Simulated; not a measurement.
# InTl4, a composed functional: a self-consistent calculation at fixed positions

Program: an electronic-structure code (development build), plane waves with its own PAW datasets. The cell is a known structure type with other elements put in, at an estimated volume. It was generated, and needn't be a real material.

## Input

Lengths are in Å, energies in eV and positions fractional. Keys for the starting density, mixing and convergence are left out.

```yaml
crystal:
  lattice:
    - [0.0, 4.941362, 0.0]
    - [4.941362, 0.0, 0.0]
    - [2.470681, 2.470681, -5.960878]
  atoms:
    - { symbol: In, position: [0.0, 0.0, 0.0] }
    - { symbol: Tl, position: [0.75, 0.25, 0.5] }
    - { symbol: Tl, position: [0.25, 0.75, 0.5] }
    - { symbol: Tl, position: [0.38299, 0.38299, 0.23402] }
    - { symbol: Tl, position: [0.61701, 0.61701, 0.76598] }
kpoints:
  mp_grid: { grid: [2, 2, 2], shift: [0, 0, 0] }
magnetization:
  spin_polarized: false
scf:
  occupations: { method: fermi_dirac, width: 0.0128 }
hamiltonian:
  pseudopotentials: { kind: paw }
  xc:
    exchange: pbe
    correlation: pbe
    exx: { coeff: 0.248, omega: 0.26 }
basis:
  ecutwfc: 420
```

## Result

The hybrid ran on the mesh above. Its free energy and density were then corrected to a 4×4×3 mesh, by adding the change that a PBE run showed between the two meshes.

- Free energy: -51390.3699 eV per cell, -10278.0740 eV per atom (its zero depends on the PAW datasets)
- Valence electrons: 65
- k-points at the start of the run: 4
- Spin: not polarised

Electrons near each atom are the smooth valence density's integral over a sphere (radii in Å: In 1.40, Tl 1.40). The spheres may overlap, only waves up to 11 Å⁻¹ are summed, and the values aren't ionic charges.

| Atom | Electrons |
|---|---|
| In 1 | 11.22 |
| Tl 2 | 11.36 |
| Tl 3 | 11.36 |
| Tl 4 | 11.40 |
| Tl 5 | 11.40 |

Long-wave Fourier components of the smooth valence density, as its integral over the cell times exp(-iG·r), in electrons:

| h k l | d, Å | Re | Im |
|---|---|---|---|
| 0 0 1 | 5.961 | -8.49 | 0.00 |
| 0 1 0 | 4.565 | -4.41 | 0.00 |
| 0 1 1 | 4.565 | -4.42 | 0.00 |
| 1 0 0 | 4.565 | -4.41 | 0.00 |
| 1 0 1 | 4.565 | -4.42 | 0.00 |
| 1 1 1 | 3.494 | 8.44 | 0.00 |
| 1 -1 0 | 3.494 | 8.39 | 0.00 |
| 0 1 2 | 3.097 | 16.2 | 0.00 |
| 0 1 -1 | 3.097 | 16.2 | 0.00 |
| 1 0 2 | 3.097 | 16.2 | 0.00 |
| 1 0 -1 | 3.097 | 16.2 | 0.00 |
| 1 1 0 | 3.014 | 22.8 | 0.00 |
| 1 1 2 | 3.014 | 22.8 | 0.00 |
| 1 -1 1 | 3.014 | 22.8 | 0.00 |

This state isn't known to be the ground state.
